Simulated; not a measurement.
# O2V2Cs2, a composed functional: a self-consistent calculation at fixed positions

Program: an electronic-structure code (development build), plane waves with its own PAW datasets. The cell is a known structure type with other elements put in, at an estimated volume. It was generated, and needn't be a real material.

## Input

Lengths are in Å, energies in eV and positions fractional. Keys for the starting density, mixing and convergence are left out.

```yaml
crystal:
  lattice:
    - [5.93385454, 0.0, 0.0]
    - [2.96692777, -5.14924655, 0.0]
    - [0.0, 0.0, -5.11605158]
  atoms:
    - { symbol: O, position: [0.8739, 0.2522, 0.75] }
    - { symbol: O, position: [0.1261, 0.7478, 0.25] }
    - { symbol: V, position: [0.0, 0.0, 0.0] }
    - { symbol: V, position: [0.0, 0.0, 0.5] }
    - { symbol: Cs, position: [0.3285, 0.343, 0.75] }
    - { symbol: Cs, position: [0.6715, 0.657, 0.25] }
kpoints:
  mp_grid: { grid: [4, 4, 4], shift: [0.0, 0.5, 0.5] }
magnetization:
  spin_polarized: false
scf:
  occupations: { method: fermi_dirac }
  lower_state_search: "off"
hamiltonian:
  pseudopotentials: { kind: paw }
  xc: { exchange: r2scan, correlation: pbe }
basis:
  ecutwfc: 500
```

## Result

- Free energy: -18341.4809 eV per cell, -3056.9135 eV per atom (its zero depends on the PAW datasets)
- Energy extrapolated to zero smearing: -18341.3888 eV per cell
- Valence electrons: 56
- k-points at the start of the run: 12
- Spin: not polarised

Electrons near each atom are the smooth valence density's integral over a sphere (radii in Å: O 0.95, V 1.40, Cs 1.40). The spheres may overlap, only waves up to 11 Å⁻¹ are summed, and the values aren't ionic charges.

| Atom | Electrons |
|---|---|
| O 1 | 5.79 |
| O 2 | 5.79 |
| V 3 | 12.84 |
| V 4 | 12.84 |
| Cs 5 | 6.72 |
| Cs 6 | 6.72 |

Long-wave Fourier components of the smooth valence density, as its integral over the cell times exp(-iG·r), in electrons:

| h k l | d, Å | Re | Im |
|---|---|---|---|
| 0 1 0 | 5.149 | 15.2 | 0.00 |
| 1 0 0 | 5.141 | 23.9 | 0.00 |
| 1 1 0 | 5.141 | 23.9 | 0.00 |
| 0 1 1 | 3.629 | 16.6 | 0.00 |
| 0 1 -1 | 3.629 | -16.6 | 0.00 |
| 1 0 1 | 3.627 | 0.21 | 0.00 |
| 1 0 -1 | 3.627 | -0.21 | 0.00 |
| 1 1 1 | 3.627 | -0.21 | 0.00 |
| 1 1 -1 | 3.627 | 0.21 | 0.00 |
| 1 2 0 | 2.971 | 15.9 | 0.00 |
| 1 -1 0 | 2.971 | 15.9 | 0.00 |
| 2 1 0 | 2.967 | 30.9 | 0.00 |
| 0 2 0 | 2.575 | 5.28 | 0.00 |
| 2 0 0 | 2.571 | 12.2 | 0.00 |

This state isn't known to be the ground state.
